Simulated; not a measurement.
# YHg, PBE: a self-consistent calculation at fixed positions

Program: an electronic-structure code (development build), plane waves with its own PAW datasets. The cell is a known structure type with other elements put in, then strained and with its atoms displaced. It was generated, and needn't be a real material.

## Input

Lengths are in Å, energies in eV and positions fractional. Keys for the starting density, mixing and convergence are left out.

```yaml
crystal:
  lattice:
    - [3.666914, 0.079276, 0.031329]
    - [0.079276, 3.692915, -0.042968]
    - [0.031329, -0.042968, 3.70705]
  atoms:
    - { symbol: "Y", position: [0.995117, 0.001988, 0.020013] }
    - { symbol: Hg, position: [0.504389, 0.488112, 0.5083] }
kpoints:
  mp_grid: { grid: [5, 5, 5], shift: [0.5, 0.5, 0.5] }
magnetization:
  spin_polarized: false
scf:
  occupations: { method: fermi_dirac }
  lower_state_search: "off"
hamiltonian:
  pseudopotentials: { kind: paw }
  xc: pbe
basis:
  ecutwfc: 420
```

## Result

- Free energy: -17663.1872 eV per cell, -8831.5936 eV per atom (its zero depends on the PAW datasets)
- Energy extrapolated to zero smearing: -17663.1551 eV per cell
- Valence electrons: 31
- k-points at the start of the run: 63
- Spin: not polarised

Electrons near each atom are the smooth valence density's integral over a sphere (radii in Å: Y 1.40, Hg 1.40). The spheres may overlap, only waves up to 11 Å⁻¹ are summed, and the values aren't ionic charges.

| Atom | Electrons |
|---|---|
| Y 1 | 8.81 |
| Hg 2 | 18.70 |

Long-wave Fourier components of the smooth valence density, as its integral over the cell times exp(-iG·r), in electrons:

| h k l | d, Å | Re | Im |
|---|---|---|---|
| 0 0 1 | 3.706 | -8.15 | -0.06 |
| 0 1 0 | 3.690 | -8.07 | -1.17 |
| 1 0 0 | 3.664 | -8.08 | 0.60 |
| 1 1 0 | 2.658 | 15.6 | 0.61 |
| 0 1 -1 | 2.646 | 15.4 | 1.90 |
| 1 0 1 | 2.629 | 15.3 | -1.29 |
| 0 1 1 | 2.584 | 15.1 | -0.34 |
| 1 0 -1 | 2.583 | 15.0 | 0.93 |
| 1 -1 0 | 2.545 | 14.8 | -0.91 |
| 1 1 -1 | 2.164 | -5.24 | -0.37 |
| 1 1 1 | 2.156 | -5.24 | -0.32 |
| 1 -1 1 | 2.127 | -5.04 | 1.02 |
| 1 -1 -1 | 2.071 | -4.99 | 0.93 |
| 0 0 2 | 1.853 | 9.06 | -1.30 |

This state isn't known to be the ground state.
